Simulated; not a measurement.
# Sb2Ru, a composed functional: a self-consistent calculation at fixed positions

Program: an electronic-structure code (development build), plane waves with its own PAW datasets. The cell is a known structure type with other elements put in, then strained and with its atoms displaced. It was generated, and needn't be a real material.

## Input

Lengths are in Å, energies in eV and positions fractional. Keys for the starting density, mixing and convergence are left out.

```yaml
crystal:
  lattice:
    - [-0.000347, 3.638505, -0.006662]
    - [3.629464, -0.000345, 0.024874]
    - [1.784034, 1.827213, -4.213708]
  atoms:
    - { symbol: Sb, position: [0.306364, 0.334335, 0.336325] }
    - { symbol: Sb, position: [0.692502, 0.641993, 0.669957] }
    - { symbol: Ru, position: [0.005384, 0.011939, 0.977773] }
kpoints:
  mp_grid: { grid: [3, 3, 3], shift: [0, 0, 0] }
magnetization:
  spin_polarized: false
scf:
  occupations: { method: fermi_dirac }
hamiltonian:
  pseudopotentials: { kind: paw }
  xc: { preset: r2scan0, exx: 0.109 }
basis:
  ecutwfc: 500
```

## Result

The hybrid ran on the mesh above. Its free energy and density were then corrected to a 5×5×4 mesh, by adding the change that an r2SCAN run showed between the two meshes.

- Free energy: -18886.2340 eV per cell, -6295.4113 eV per atom (its zero depends on the PAW datasets)
- Valence electrons: 46
- k-points at the start of the run: 14
- Spin: not polarised

Electrons near each atom are the smooth valence density's integral over a sphere (radii in Å: Sb 1.40, Ru 1.40). The spheres may overlap, only waves up to 11 Å⁻¹ are summed, and the values aren't ionic charges.

| Atom | Electrons |
|---|---|
| Sb 1 | 13.32 |
| Sb 2 | 13.33 |
| Ru 3 | 15.18 |

Long-wave Fourier components of the smooth valence density, as its integral over the cell times exp(-iG·r), in electrons:

| h k l | d, Å | Re | Im |
|---|---|---|---|
| 0 0 1 | 4.223 | 1.13 | 1.95 |
| 0 1 0 | 3.352 | -0.29 | -1.63 |
| 1 0 1 | 3.346 | -1.67 | 1.34 |
| 1 0 0 | 3.337 | 3.89 | -0.39 |
| 0 1 1 | 3.317 | 2.35 | 0.24 |
| 1 -1 0 | 2.570 | 23.2 | -0.70 |
| 1 1 1 | 2.569 | 23.6 | 1.14 |
| 0 1 -1 | 2.240 | 20.0 | -0.27 |
| 1 0 2 | 2.231 | 19.7 | 1.24 |
| 1 0 -1 | 2.222 | 19.8 | -0.90 |
| 0 1 2 | 2.209 | 19.7 | 1.85 |
| 1 -1 1 | 2.208 | 2.97 | 1.55 |
| 1 1 0 | 2.202 | -0.86 | -1.33 |
| 1 1 2 | 2.188 | 0.97 | 0.93 |

This state isn't known to be the ground state.
